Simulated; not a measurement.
# YbCa7F16, PBE: a self-consistent calculation at fixed positions

Program: an electronic-structure code (development build), plane waves with its own PAW datasets. The cell is a crystal's, with a point defect. It was generated, and needn't be a real material.

## Input

Lengths are in Å, energies in eV and positions fractional. Keys for the starting density, mixing and convergence are left out.

```yaml
crystal:
  lattice:
    - [0.0, 5.4097386, 5.4097386]
    - [5.4097386, 0.0, 5.4097386]
    - [5.4097386, 5.4097386, 0.0]
  atoms:
    - { symbol: Yb, position: [0.0, 0.0, 0.0], spin: 1.0 }
    - { symbol: Ca, position: [0.0, 0.0, 0.5] }
    - { symbol: Ca, position: [0.0, 0.5, 0.0] }
    - { symbol: Ca, position: [0.0, 0.5, 0.5] }
    - { symbol: Ca, position: [0.5, 0.0, 0.0] }
    - { symbol: Ca, position: [0.5, 0.0, 0.5] }
    - { symbol: Ca, position: [0.5, 0.5, 0.0] }
    - { symbol: Ca, position: [0.5, 0.5, 0.5] }
    - { symbol: F, position: [0.123143043, 0.123143043, 0.123143043] }
    - { symbol: F, position: [0.123143043, 0.123143043, 0.630570872] }
    - { symbol: F, position: [0.123143043, 0.630570872, 0.123143043] }
    - { symbol: F, position: [0.125, 0.625, 0.625] }
    - { symbol: F, position: [0.630570872, 0.123143043, 0.123143043] }
    - { symbol: F, position: [0.625, 0.125, 0.625] }
    - { symbol: F, position: [0.625, 0.625, 0.125] }
    - { symbol: F, position: [0.625, 0.625, 0.625] }
    - { symbol: F, position: [0.375, 0.375, 0.375] }
    - { symbol: F, position: [0.375, 0.375, 0.875] }
    - { symbol: F, position: [0.375, 0.875, 0.375] }
    - { symbol: F, position: [0.369429128, 0.876856957, 0.876856957] }
    - { symbol: F, position: [0.875, 0.375, 0.375] }
    - { symbol: F, position: [0.876856957, 0.369429128, 0.876856957] }
    - { symbol: F, position: [0.876856957, 0.876856957, 0.369429128] }
    - { symbol: F, position: [0.876856957, 0.876856957, 0.876856957] }
kpoints:
  mp_grid: { grid: [3, 3, 3], shift: [0.0, 0.0, 0.0] }
magnetization:
  spin_polarized: true
scf:
  occupations: { method: fermi_dirac }
hamiltonian:
  pseudopotentials: { kind: paw }
  xc: pbe
basis:
  ecutwfc: 420
total_charge: 1
```

## Result

- Free energy: -39503.8259 eV per cell, -1645.9927 eV per atom (its zero depends on the PAW datasets)
- Energy extrapolated to zero smearing: -39503.7553 eV per cell
- Valence electrons: 205
- k-points at the start of the run: 4
- Spin: collinear

Electrons near each atom are the smooth valence density's integral over a sphere (radii in Å: Yb 1.40, Ca 1.40, F 0.96). The spheres may overlap, only waves up to 11 Å⁻¹ are summed, and the values aren't ionic charges. The spin moments are the program's own, from other spheres that don't overlap.

| Atom | Electrons | Spin moment, μB |
|---|---|---|
| Yb 1 | 21.85 | 0.89 |
| Ca 2 | 8.53 | 0.00 |
| Ca 3 | 8.53 | 0.00 |
| Ca 4 | 8.53 | 0.00 |
| Ca 5 | 8.53 | 0.00 |
| Ca 6 | 8.53 | 0.00 |
| Ca 7 | 8.53 | 0.00 |
| Ca 8 | 8.55 | 0.00 |
| F 9 | 6.74 | 0.01 |
| F 10 | 6.74 | 0.01 |
| F 11 | 6.74 | 0.01 |
| F 12 | 6.74 | 0.00 |
| F 13 | 6.74 | 0.01 |
| F 14 | 6.74 | 0.00 |
| F 15 | 6.74 | 0.00 |
| F 16 | 6.74 | 0.00 |
| F 17 | 6.74 | 0.00 |
| F 18 | 6.74 | 0.00 |
| F 19 | 6.74 | 0.00 |
| F 20 | 6.74 | 0.01 |
| F 21 | 6.74 | 0.00 |
| F 22 | 6.74 | 0.01 |
| F 23 | 6.74 | 0.01 |
| F 24 | 6.74 | 0.01 |

Long-wave Fourier components of the smooth valence density, as its integral over the cell times exp(-iG·r), in electrons:

| h k l | d, Å | Re | Im |
|---|---|---|---|
| 1 1 1 | 6.247 | 13.5 | 0.00 |
| 0 0 1 | 6.247 | 13.5 | 0.00 |
| 0 1 0 | 6.247 | 13.5 | 0.00 |
| 1 0 0 | 6.247 | 13.5 | 0.00 |
| 0 1 1 | 5.410 | 13.9 | 0.00 |
| 1 0 1 | 5.410 | 13.9 | 0.00 |
| 1 1 0 | 5.410 | 13.9 | 0.00 |
| 0 1 -1 | 3.825 | 11.6 | 0.00 |
| 1 0 -1 | 3.825 | 11.6 | 0.00 |
| 1 1 2 | 3.825 | 11.6 | 0.00 |
| 1 2 1 | 3.825 | 11.6 | 0.00 |
| 1 -1 0 | 3.825 | 11.6 | 0.00 |
| 2 1 1 | 3.825 | 11.6 | 0.00 |
| 2 2 1 | 3.262 | 11.3 | 0.00 |

This state isn't known to be the ground state.
